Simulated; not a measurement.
# Ba2Te8Al4, r2SCAN: a self-consistent calculation at fixed positions

Program: an electronic-structure code (development build), plane waves with its own PAW datasets. The cell is a slab in vacuum. It was generated, and needn't be a real material.

## Input

Lengths are in Å, energies in eV and positions fractional. Keys for the starting density, mixing and convergence are left out.

```yaml
crystal:
  lattice:
    - [8.593229, 0.0, 0.0]
    - [-0.073304, -8.598053, 0.0]
    - [0.0, 0.0, 23.01451339]
  atoms:
    - { symbol: Ba, position: [0.265222, 0.283706, 0.3927344] }
    - { symbol: Ba, position: [0.739813, 0.720935, 0.39499616] }
    - { symbol: Te, position: [0.099305, 0.907256, 0.61222513] }
    - { symbol: Te, position: [0.920871, 0.427155, 0.60941059] }
    - { symbol: Te, position: [0.40045, 0.612302, 0.60380683] }
    - { symbol: Te, position: [0.603757, 0.092407, 0.60094167] }
    - { symbol: Te, position: [0.418352, 0.928307, 0.46619165] }
    - { symbol: Te, position: [0.608875, 0.396455, 0.47387182] }
    - { symbol: Te, position: [0.089943, 0.573625, 0.46568296] }
    - { symbol: Te, position: [0.905641, 0.097993, 0.45420598] }
    - { symbol: Al, position: [0.223184, 0.751928, 0.3900799] }
    - { symbol: Al, position: [0.778431, 0.235867, 0.38777487] }
    - { symbol: Al, position: [0.262709, 0.744742, 0.53395206] }
    - { symbol: Al, position: [0.752326, 0.259739, 0.53152373] }
kpoints:
  mp_grid: { grid: [2, 2, 1], shift: [0.0, 0.0, 0.0] }
magnetization:
  spin_polarized: false
scf:
  occupations: { method: fermi_dirac }
hamiltonian:
  pseudopotentials: { kind: paw }
  xc: r2scan
basis:
  ecutwfc: 500
```

## Result

- Free energy: -70048.9020 eV per cell, -5003.4930 eV per atom (its zero depends on the PAW datasets)
- Energy extrapolated to zero smearing: -70048.7659 eV per cell
- Valence electrons: 160
- k-points at the start of the run: 4
- Spin: not polarised

Electrons near each atom are the smooth valence density's integral over a sphere (radii in Å: Ba 1.40, Te 1.40, Al 1.40). The spheres may overlap, only waves up to 11 Å⁻¹ are summed, and the values aren't ionic charges.

| Atom | Electrons |
|---|---|
| Ba 1 | 7.28 |
| Ba 2 | 7.27 |
| Te 3 | 13.92 |
| Te 4 | 13.93 |
| Te 5 | 14.10 |
| Te 6 | 14.01 |
| Te 7 | 14.15 |
| Te 8 | 14.40 |
| Te 9 | 14.24 |
| Te 10 | 14.38 |
| Al 11 | 1.81 |
| Al 12 | 2.16 |
| Al 13 | 2.33 |
| Al 14 | 2.56 |

Long-wave Fourier components of the smooth valence density, as its integral over the cell times exp(-iG·r), in electrons:

| h k l | d, Å | Re | Im |
|---|---|---|---|
| 0 0 1 | 23.015 | -137 | 11.3 |
| 0 0 2 | 11.507 | 79.5 | -13.2 |
| 0 1 0 | 8.598 | -2.65 | -1.38 |
| 1 0 0 | 8.593 | 1.06 | 1.23 |
| 0 1 1 | 8.054 | -1.04 | 2.31 |
| 0 1 -1 | 8.054 | 5.69 | 1.57 |
| 1 0 1 | 8.050 | 2.01 | -1.21 |
| 1 0 -1 | 8.050 | -1.37 | -2.02 |
| 0 0 3 | 7.671 | -15.8 | 1.12 |
| 0 1 2 | 6.888 | 3.51 | -3.35 |
| 0 1 -2 | 6.888 | -6.78 | -3.16 |
| 1 0 2 | 6.885 | -5.97 | 3.12 |
| 1 0 -2 | 6.885 | -0.90 | 1.75 |
| 1 -1 0 | 6.104 | -32.8 | 1.18 |

This state isn't known to be the ground state.
